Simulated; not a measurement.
# Al3F9, r2SCAN: a self-consistent calculation at fixed positions

Program: an electronic-structure code (development build), plane waves with its own PAW datasets. The cell is strained, with displaced atoms. It was generated, and needn't be a real material.

## Input

Lengths are in Å, energies in eV and positions fractional. Keys for the starting density, mixing and convergence are left out.

```yaml
crystal:
  lattice:
    - [3.471889, 6.146781, -0.001715]
    - [-3.56549, 6.200821, 0.011593]
    - [-0.006846, 0.002934, 3.599578]
  atoms:
    - { symbol: Al, position: [0.500605, 0.497287, 0.002548] }
    - { symbol: Al, position: [0.496604, 0.995751, 0.994268] }
    - { symbol: Al, position: [0.000825, 0.503601, 0.993751] }
    - { symbol: F, position: [0.423284, 0.78785, 0.005015] }
    - { symbol: F, position: [0.210159, 0.211227, 0.004955] }
    - { symbol: F, position: [0.790405, 0.421055, 0.990588] }
    - { symbol: F, position: [0.581268, 0.20624, 0.002821] }
    - { symbol: F, position: [0.790644, 0.783421, 0.000998] }
    - { symbol: F, position: [0.215538, 0.573946, 0.010752] }
    - { symbol: F, position: [0.508151, 0.496009, 0.504991] }
    - { symbol: F, position: [0.503718, 0.003453, 0.497431] }
    - { symbol: F, position: [0.996627, 0.500774, 0.494005] }
kpoints:
  mp_grid: { grid: [3, 3, 5], shift: [0.5, 0.5, 0.5] }
magnetization:
  spin_polarized: false
scf:
  occupations: { method: fermi_dirac }
  lower_state_search: "off"
hamiltonian:
  pseudopotentials: { kind: paw }
  xc: r2scan
basis:
  ecutwfc: 500
```

## Result

- Free energy: -8929.0724 eV per cell, -744.0894 eV per atom (its zero depends on the PAW datasets)
- Energy extrapolated to zero smearing: -8929.0724 eV per cell
- Valence electrons: 72
- k-points at the start of the run: 23
- Spin: not polarised

Electrons near each atom are the smooth valence density's integral over a sphere (radii in Å: Al 1.40, F 0.96). The spheres may overlap, only waves up to 11 Å⁻¹ are summed, and the values aren't ionic charges.

| Atom | Electrons |
|---|---|
| Al 1 | 4.30 |
| Al 2 | 4.29 |
| Al 3 | 4.38 |
| F 4 | 6.84 |
| F 5 | 6.84 |
| F 6 | 6.83 |
| F 7 | 6.82 |
| F 8 | 6.85 |
| F 9 | 6.85 |
| F 10 | 6.85 |
| F 11 | 6.85 |
| F 12 | 6.86 |

Long-wave Fourier components of the smooth valence density, as the integral over the cell of the density times exp(-iG·r), in electrons:

| h k l | d, Å | Re | Im |
|---|---|---|---|
| 1 1 0 | 6.173 | -13.8 | -0.17 |
| 0 1 0 | 6.154 | -13.8 | -0.34 |
| 1 0 0 | 6.074 | -13.6 | 0.74 |
| 0 0 1 | 3.600 | 19.8 | -0.66 |
| 1 2 0 | 3.576 | -10.3 | 0.30 |
| 2 1 0 | 3.529 | -10.5 | -0.39 |
| 1 -1 0 | 3.518 | -10.5 | -0.34 |
| 0 1 1 | 3.113 | 0.91 | 0.06 |
| 1 1 1 | 3.112 | 1.19 | 0.39 |
| 1 1 -1 | 3.107 | 0.08 | -0.71 |
| 0 1 -1 | 3.102 | 0.37 | 0.30 |
| 1 0 -1 | 3.100 | 1.62 | -0.34 |
| 1 0 1 | 3.093 | -0.11 | -0.55 |
| 2 2 0 | 3.087 | 4.52 | -0.42 |

This state isn't known to be the ground state.
